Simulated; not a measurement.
# Ni2Mg2Sr, a composed functional: a self-consistent calculation at fixed positions

Program: an electronic-structure code (development build), plane waves with its own PAW datasets. The cell is a known structure type with other elements put in, at an estimated volume. It was generated, and needn't be a real material.

## Input

Lengths are in Å, energies in eV and positions fractional. Keys for the starting density, mixing and convergence are left out.

```yaml
crystal:
  lattice:
    - [2.127008, 3.684083, 0.0]
    - [-2.127008, 3.684083, 0.0]
    - [0.0, 0.0, 7.195064]
  atoms:
    - { symbol: Ni, position: [0.3333, 0.3334, 0.2641] }
    - { symbol: Ni, position: [0.6667, 0.6666, 0.7359] }
    - { symbol: Mg, position: [0.3333, 0.3334, 0.6274] }
    - { symbol: Mg, position: [0.6667, 0.6666, 0.3726] }
    - { symbol: Sr, position: [0.0, 0.0, 0.0] }
kpoints:
  mp_grid: { grid: [5, 5, 3], shift: [0.0, 0.0, 0.0] }
magnetization:
  spin_polarized: false
scf:
  occupations: { method: cold, width: 0.2355 }
  lower_state_search: "off"
hamiltonian:
  pseudopotentials: { kind: paw }
  xc:
    exchange: { pbe: { weight: 1.0, kappa: 0.651, mu: 0.1582 } }
    correlation: pbe
basis:
  ecutwfc: 420
```

## Result

- Free energy: -18960.1606 eV per cell, -3792.0321 eV per atom (its zero depends on the PAW datasets)
- Energy extrapolated to zero smearing: -18960.1641 eV per cell
- Valence electrons: 66
- k-points at the start of the run: 24
- Spin: not polarised

Electrons near each atom are the smooth valence density's integral over a sphere (radii in Å: Ni 1.38, Mg 1.40, Sr 1.40). The spheres may overlap, only waves up to 11 Å⁻¹ are summed, and the values aren't ionic charges.

| Atom | Electrons |
|---|---|
| Ni 1 | 17.46 |
| Ni 2 | 17.46 |
| Mg 3 | 9.08 |
| Mg 4 | 9.08 |
| Sr 5 | 8.10 |

Long-wave Fourier components of the smooth valence density, as its integral over the cell times exp(-iG·r), in electrons:

| h k l | d, Å | Re | Im |
|---|---|---|---|
| 0 0 1 | 7.195 | -7.44 | 0.00 |
| 0 1 0 | 3.684 | -16.9 | 0.00 |
| 1 0 0 | 3.684 | -16.8 | 0.00 |
| 1 1 0 | 3.684 | -16.8 | 0.00 |
| 0 0 2 | 3.598 | -23.9 | 0.00 |
| 0 1 1 | 3.279 | -3.87 | 0.00 |
| 0 1 -1 | 3.279 | 26.8 | 0.00 |
| 1 0 1 | 3.279 | -3.89 | 0.00 |
| 1 0 -1 | 3.279 | 26.8 | 0.00 |
| 1 1 1 | 3.279 | 26.8 | 0.00 |
| 1 1 -1 | 3.279 | -3.89 | 0.00 |
| 0 1 2 | 2.574 | 8.84 | 0.00 |
| 0 1 -2 | 2.574 | 23.8 | 0.00 |
| 1 0 2 | 2.574 | 8.83 | 0.00 |

This state isn't known to be the ground state.
